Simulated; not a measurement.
# TeCe, PBE: a self-consistent calculation at fixed positions

Program: an electronic-structure code (development build), plane waves with its own PAW datasets. The cell is a known structure type with other elements put in, then strained and with its atoms displaced. It was generated, and needn't be a real material.

## Input

Lengths are in Å, energies in eV and positions fractional. Keys for the starting density, mixing and convergence are left out.

```yaml
crystal:
  lattice:
    - [0.009475, 3.153301, 3.186284]
    - [3.17804, 0.021489, 3.174269]
    - [3.13688, 3.100126, 0.06265]
  atoms:
    - { symbol: Te, position: [0.502461, 0.501647, 0.461048] }
    - { symbol: Ce, position: [0.002462, 0.985094, 0.01066] }
kpoints:
  mp_grid: { grid: [5, 5, 5], shift: [0.5, 0.5, 0.5] }
magnetization:
  spin_polarized: false
scf:
  occupations: { method: fermi_dirac }
  lower_state_search: "off"
hamiltonian:
  pseudopotentials: { kind: paw }
  xc: pbe
basis:
  ecutwfc: 420
```

## Result

- Free energy: -13558.2384 eV per cell, -6779.1192 eV per atom (its zero depends on the PAW datasets)
- Energy extrapolated to zero smearing: -13558.1139 eV per cell
- Valence electrons: 28
- k-points at the start of the run: 63
- Spin: not polarised

Electrons near each atom are the smooth valence density's integral over a sphere (radii in Å: Te 1.40, Ce 1.40). The spheres may overlap, only waves up to 11 Å⁻¹ are summed, and the values aren't ionic charges.

| Atom | Electrons |
|---|---|
| Te 1 | 14.30 |
| Ce 2 | 9.37 |

Long-wave Fourier components of the smooth valence density, as its integral over the cell times exp(-iG·r), in electrons:

| h k l | d, Å | Re | Im |
|---|---|---|---|
| 1 1 1 | 3.660 | -4.63 | -2.33 |
| 1 0 0 | 3.646 | -4.90 | 0.07 |
| 0 1 0 | 3.627 | -4.92 | 0.68 |
| 0 0 1 | 3.564 | -4.58 | -3.03 |
| 0 1 1 | 3.152 | 14.5 | 2.40 |
| 1 1 0 | 3.148 | 14.7 | 0.14 |
| 1 0 1 | 3.115 | 14.3 | 1.79 |
| 1 2 1 | 2.246 | 9.17 | 1.69 |
| 2 1 1 | 2.241 | 9.15 | 1.39 |
| 1 -1 0 | 2.227 | 9.18 | -0.29 |
| 1 0 -1 | 2.210 | 8.86 | -1.64 |
| 1 1 2 | 2.204 | 8.32 | 2.91 |
| 0 1 -1 | 2.188 | 8.68 | -1.35 |
| 2 2 1 | 1.916 | -4.19 | -0.99 |

This state isn't known to be the ground state.
